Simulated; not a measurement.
# BaGaHSn, PBE: a self-consistent calculation at fixed positions

Program: an electronic-structure code (development build), plane waves with its own PAW datasets. The cell matches entry 4124016 of the Crystallography Open Database, at 1.024 times its volume per atom.

## Input

Lengths are in Å, energies in eV and positions fractional. Keys for the starting density, mixing and convergence are left out.

```yaml
crystal:
  lattice:
    - [4.595577, 0.0, 0.0]
    - [-2.297788, 3.979886, 0.0]
    - [0.0, 0.0, 5.340506]
  atoms:
    - { symbol: Ba, position: [0.0, 0.0, 0.0] }
    - { symbol: Ga, position: [0.6667, 0.3333, 0.5509] }
    - { symbol: H, position: [0.6667, 0.3333, 0.8737] }
    - { symbol: Sn, position: [0.3333, 0.6667, 0.4424] }
kpoints:
  mp_grid: { grid: [5, 5, 4], shift: [0.0, 0.0, 0.5] }
magnetization:
  spin_polarized: false
scf:
  occupations: { method: fermi_dirac }
  lower_state_search: "off"
hamiltonian:
  pseudopotentials: { kind: paw }
  xc: pbe
basis:
  ecutwfc: 420
```

## Result

- Free energy: -15774.6426 eV per cell, -3943.6606 eV per atom (its zero depends on the PAW datasets)
- Energy extrapolated to zero smearing: -15774.6395 eV per cell
- Valence electrons: 38
- k-points at the start of the run: 30
- Spin: not polarised

Electrons near each atom are the smooth valence density's integral over a sphere (radii in Å: Ba 1.40, Ga 1.40, H 0.66, Sn 1.40). The spheres may overlap, only waves up to 11 Å⁻¹ are summed, and the values aren't ionic charges.

| Atom | Electrons |
|---|---|
| Ba 1 | 7.37 |
| Ga 2 | 12.10 |
| H 3 | 0.66 |
| Sn 4 | 12.37 |

Long-wave Fourier components of the smooth valence density, as its integral over the cell times exp(-iG·r), in electrons:

| h k l | d, Å | Re | Im |
|---|---|---|---|
| 0 0 1 | 5.340 | -14.2 | 0.11 |
| 0 1 0 | 3.980 | -5.54 | -0.94 |
| 1 0 0 | 3.980 | -5.54 | 0.94 |
| 1 -1 0 | 3.980 | -5.55 | -0.94 |
| 1 0 1 | 3.191 | 6.30 | -0.50 |
| 1 0 -1 | 3.191 | 17.7 | -0.11 |
| 0 1 1 | 3.191 | 17.7 | 0.11 |
| 0 1 -1 | 3.191 | 6.30 | 0.50 |
| 1 -1 1 | 3.191 | 17.7 | 0.11 |
| 1 -1 -1 | 3.191 | 6.31 | 0.50 |
| 0 0 2 | 2.670 | 14.9 | 0.41 |
| 1 1 0 | 2.298 | 16.1 | 0.00 |
| 1 -2 0 | 2.298 | 16.1 | 0.00 |
| 2 -1 0 | 2.298 | 16.1 | 0.00 |

This state isn't known to be the ground state.
